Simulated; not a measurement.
# Hf4H4O4, PBE: a self-consistent calculation at fixed positions

Program: an electronic-structure code (development build), plane waves with its own PAW datasets. The cell is a known structure type with other elements put in, then strained and with its atoms displaced. It was generated, and needn't be a real material.

## Input

Lengths are in Å, energies in eV and positions fractional. Keys for the starting density, mixing and convergence are left out.

```yaml
crystal:
  lattice:
    - [5.814644, -0.014049, 0.006699]
    - [-0.008284, 3.400691, 0.008666]
    - [0.007714, 0.016923, 6.655553]
  atoms:
    - { symbol: Hf, position: [0.022771, 0.200612, 0.172548] }
    - { symbol: Hf, position: [0.440082, 0.758863, 0.674414] }
    - { symbol: Hf, position: [0.546896, 0.237078, 0.300752] }
    - { symbol: Hf, position: [0.986088, 0.730222, 0.82074] }
    - { symbol: H, position: [0.779672, 0.301936, 0.605323] }
    - { symbol: H, position: [0.753073, 0.78049, 0.146391] }
    - { symbol: H, position: [0.23533, 0.220374, 0.882738] }
    - { symbol: H, position: [0.247187, 0.782743, 0.383317] }
    - { symbol: O, position: [0.153567, 0.2291, 0.553619] }
    - { symbol: O, position: [0.386491, 0.756058, 0.070559] }
    - { symbol: O, position: [0.62785, 0.24585, 0.947022] }
    - { symbol: O, position: [0.878298, 0.756324, 0.451198] }
kpoints:
  mp_grid: { grid: [3, 5, 3], shift: [0.0, 0.5, 0.5] }
magnetization:
  spin_polarized: false
scf:
  occupations: { method: fermi_dirac }
  lower_state_search: "off"
hamiltonian:
  pseudopotentials: { kind: paw }
  xc: pbe
basis:
  ecutwfc: 420
```

## Result

- Free energy: -65213.4934 eV per cell, -5434.4578 eV per atom (its zero depends on the PAW datasets)
- Energy extrapolated to zero smearing: -65213.4058 eV per cell
- Valence electrons: 132
- k-points at the start of the run: 23
- Spin: not polarised

Electrons near each atom are the smooth valence density's integral over a sphere (radii in Å: Hf 1.40, H 0.66, O 0.95). The spheres may overlap, only waves up to 11 Å⁻¹ are summed, and the values aren't ionic charges.

| Atom | Electrons |
|---|---|
| Hf 1 | 23.89 |
| Hf 2 | 23.80 |
| Hf 3 | 23.83 |
| Hf 4 | 23.88 |
| H 5 | 0.54 |
| H 6 | 0.62 |
| H 7 | 0.62 |
| H 8 | 0.58 |
| O 9 | 5.47 |
| O 10 | 5.47 |
| O 11 | 5.45 |
| O 12 | 5.45 |

Long-wave Fourier components of the smooth valence density, as its integral over the cell times exp(-iG·r), in electrons:

| h k l | d, Å | Re | Im |
|---|---|---|---|
| 0 0 1 | 6.655 | 2.58 | -1.57 |
| 1 0 0 | 5.815 | 1.68 | -3.38 |
| 1 0 1 | 4.384 | 28.9 | 4.66 |
| 1 0 -1 | 4.374 | 12.1 | -0.78 |
| 0 1 0 | 3.401 | 7.31 | 0.93 |
| 0 0 2 | 3.328 | -33.0 | -5.88 |
| 0 1 1 | 3.034 | -53.9 | -10.6 |
| 0 1 -1 | 3.022 | 54.7 | 4.17 |
| 1 -1 0 | 2.942 | -5.81 | -3.05 |
| 1 1 0 | 2.929 | 7.95 | -0.06 |
| 2 0 0 | 2.907 | 56.1 | 0.66 |
| 1 0 2 | 2.891 | -14.4 | 3.57 |
| 1 0 -2 | 2.885 | 18.7 | -2.97 |
| 1 -1 -1 | 2.694 | -2.84 | 5.78 |

This state isn't known to be the ground state.
